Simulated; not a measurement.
# Cs2MoCl6, PBE: a self-consistent calculation at fixed positions

Program: an electronic-structure code (development build), plane waves with its own PAW datasets. The cell matches entry 8102884 of the Crystallography Open Database, at 0.984 times its volume per atom.

## Input

Lengths are in Å, energies in eV and positions fractional. Keys for the starting density, mixing and convergence are left out.

```yaml
crystal:
  lattice:
    - [0.0, 5.079189, 5.079189]
    - [5.079189, 0.0, 5.079189]
    - [5.079189, 5.079189, 0.0]
  atoms:
    - { symbol: Cs, position: [0.25, 0.25, 0.25] }
    - { symbol: Cs, position: [0.75, 0.75, 0.75] }
    - { symbol: Mo, position: [0.0, 0.0, 0.0] }
    - { symbol: Cl, position: [0.2306, 0.7694, 0.2306] }
    - { symbol: Cl, position: [0.2306, 0.7694, 0.7694] }
    - { symbol: Cl, position: [0.7694, 0.2306, 0.7694] }
    - { symbol: Cl, position: [0.7694, 0.2306, 0.2306] }
    - { symbol: Cl, position: [0.2306, 0.2306, 0.7694] }
    - { symbol: Cl, position: [0.7694, 0.7694, 0.2306] }
kpoints:
  mp_grid: { grid: [3, 3, 3], shift: [0.0, 0.0, 0.0] }
magnetization:
  spin_polarized: false
scf:
  occupations: { method: fermi_dirac }
  lower_state_search: "off"
hamiltonian:
  pseudopotentials: { kind: paw }
  xc: pbe
basis:
  ecutwfc: 420
```

## Result

- Free energy: -22787.2761 eV per cell, -2531.9196 eV per atom (its zero depends on the PAW datasets)
- Energy extrapolated to zero smearing: -22787.1139 eV per cell
- Valence electrons: 74
- k-points at the start of the run: 4
- Spin: not polarised

Electrons near each atom are the smooth valence density's integral over a sphere (radii in Å: Cs 1.40, Mo 1.40, Cl 1.28). The spheres may overlap, only waves up to 11 Å⁻¹ are summed, and the values aren't ionic charges.

| Atom | Electrons |
|---|---|
| Cs 1 | 6.69 |
| Cs 2 | 6.69 |
| Mo 3 | 12.77 |
| Cl 4 | 6.27 |
| Cl 5 | 6.27 |
| Cl 6 | 6.27 |
| Cl 7 | 6.27 |
| Cl 8 | 6.27 |
| Cl 9 | 6.27 |

Long-wave Fourier components of the smooth valence density, as its integral over the cell times exp(-iG·r), in electrons:

| h k l | d, Å | Re | Im |
|---|---|---|---|
| 0 0 1 | 5.865 | 15.9 | 0.00 |
| 0 1 0 | 5.865 | 15.9 | 0.00 |
| 1 0 0 | 5.865 | 15.9 | 0.00 |
| 1 1 1 | 5.865 | 15.9 | 0.00 |
| 0 1 1 | 5.079 | 10.6 | 0.00 |
| 1 0 1 | 5.079 | 10.6 | 0.00 |
| 1 1 0 | 5.079 | 10.6 | 0.00 |
| 1 2 1 | 3.591 | 8.81 | 0.00 |
| 2 1 1 | 3.591 | 8.81 | 0.00 |
| 0 1 -1 | 3.591 | 8.81 | 0.00 |
| 1 0 -1 | 3.591 | 8.81 | 0.00 |
| 1 1 2 | 3.591 | 8.81 | 0.00 |
| 1 -1 0 | 3.591 | 8.81 | 0.00 |
| 0 1 2 | 3.063 | 6.89 | 0.00 |

This state isn't known to be the ground state.
